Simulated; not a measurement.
# Mn4Si4Ca2Ge2Na2Ti2O, PBE: a self-consistent calculation at fixed positions

Program: an electronic-structure code (development build), plane waves with its own PAW datasets. The cell is a stack of two films. It was generated, and needn't be a real material.

## Input

Lengths are in Å, energies in eV and positions fractional. Keys for the starting density, mixing and convergence are left out.

```yaml
crystal:
  lattice:
    - [4.044095, -0.000566, -0.00039]
    - [-0.000566, 4.041104, 0.000179]
    - [-0.001862, 0.000855, 19.282519]
  atoms:
    - { symbol: Mn, position: [0.004782, 0.350904, 0.241462] }
    - { symbol: Mn, position: [0.503539, 0.883797, 0.524693] }
    - { symbol: Mn, position: [0.49718, 0.873872, 0.24789] }
    - { symbol: Mn, position: [0.01088, 0.39988, 0.524423] }
    - { symbol: Si, position: [0.523092, 0.403495, 0.164006] }
    - { symbol: Si, position: [0.015029, 0.853446, 0.452372] }
    - { symbol: Si, position: [0.492009, 0.389541, 0.03223] }
    - { symbol: Si, position: [0.03543, 0.861135, 0.315565] }
    - { symbol: Ca, position: [0.986624, 0.856158, 0.100634] }
    - { symbol: Ca, position: [0.488975, 0.408153, 0.373603] }
    - { symbol: Ge, position: [0.373443, 0.347713, 0.83537] }
    - { symbol: Ge, position: [0.843558, 0.801627, 0.638712] }
    - { symbol: Na, position: [0.325733, 0.343832, 0.679844] }
    - { symbol: Na, position: [0.852924, 0.887587, 0.781709] }
    - { symbol: Ti, position: [0.83877, 0.321209, 0.937237] }
    - { symbol: Ti, position: [0.363283, 0.866576, 0.931702] }
    - { symbol: O, position: [0.884062, 0.833738, 0.941539] }
kpoints:
  mp_grid: { grid: [5, 5, 1], shift: [0.0, 0.0, 0.5] }
magnetization:
  spin_polarized: false
scf:
  occupations: { method: fermi_dirac }
  lower_state_search: "off"
hamiltonian:
  pseudopotentials: { kind: paw }
  xc: pbe
basis:
  ecutwfc: 420
```

## Result

- Free energy: -38903.6777 eV per cell, -2288.4516 eV per atom (its zero depends on the PAW datasets)
- Energy extrapolated to zero smearing: -38903.3221 eV per cell
- Valence electrons: 172
- k-points at the start of the run: 13
- Spin: not polarised

Electrons near each atom are the smooth valence density's integral over a sphere (radii in Å: Mn 1.40, Si 1.40, Ca 1.40, Ge 1.40, Na 1.40, Ti 1.40, O 0.95). The spheres may overlap, only waves up to 11 Å⁻¹ are summed, and the values aren't ionic charges.

| Atom | Electrons |
|---|---|
| Mn 1 | 14.48 |
| Mn 2 | 14.27 |
| Mn 3 | 14.54 |
| Mn 4 | 14.26 |
| Si 5 | 3.40 |
| Si 6 | 3.49 |
| Si 7 | 3.41 |
| Si 8 | 3.59 |
| Ca 9 | 8.46 |
| Ca 10 | 8.51 |
| Ge 11 | 12.94 |
| Ge 12 | 12.71 |
| Na 13 | 8.36 |
| Na 14 | 8.35 |
| Ti 15 | 11.30 |
| Ti 16 | 11.17 |
| O 17 | 5.76 |

Long-wave Fourier components of the smooth valence density, as its integral over the cell times exp(-iG·r), in electrons:

| h k l | d, Å | Re | Im |
|---|---|---|---|
| 0 0 1 | 19.282 | -3.43 | 4.14 |
| 0 0 2 | 9.641 | 1.00 | 5.60 |
| 0 0 3 | 6.428 | -12.4 | 45.3 |
| 0 0 4 | 4.821 | 19.0 | 4.46 |
| 1 0 0 | 4.044 | 1.86 | 3.31 |
| 0 1 0 | 4.041 | 1.45 | 5.17 |
| 1 0 -1 | 3.958 | 4.31 | -0.92 |
| 1 0 1 | 3.958 | 0.11 | 0.23 |
| 0 1 1 | 3.955 | 4.82 | -2.32 |
| 0 1 -1 | 3.955 | 6.19 | -4.75 |
| 0 0 5 | 3.857 | -15.7 | -3.19 |
| 1 0 -2 | 3.730 | -2.94 | 20.7 |
| 1 0 2 | 3.729 | 11.9 | -11.8 |
| 0 1 2 | 3.727 | 15.8 | 1.22 |

This state isn't known to be the ground state.
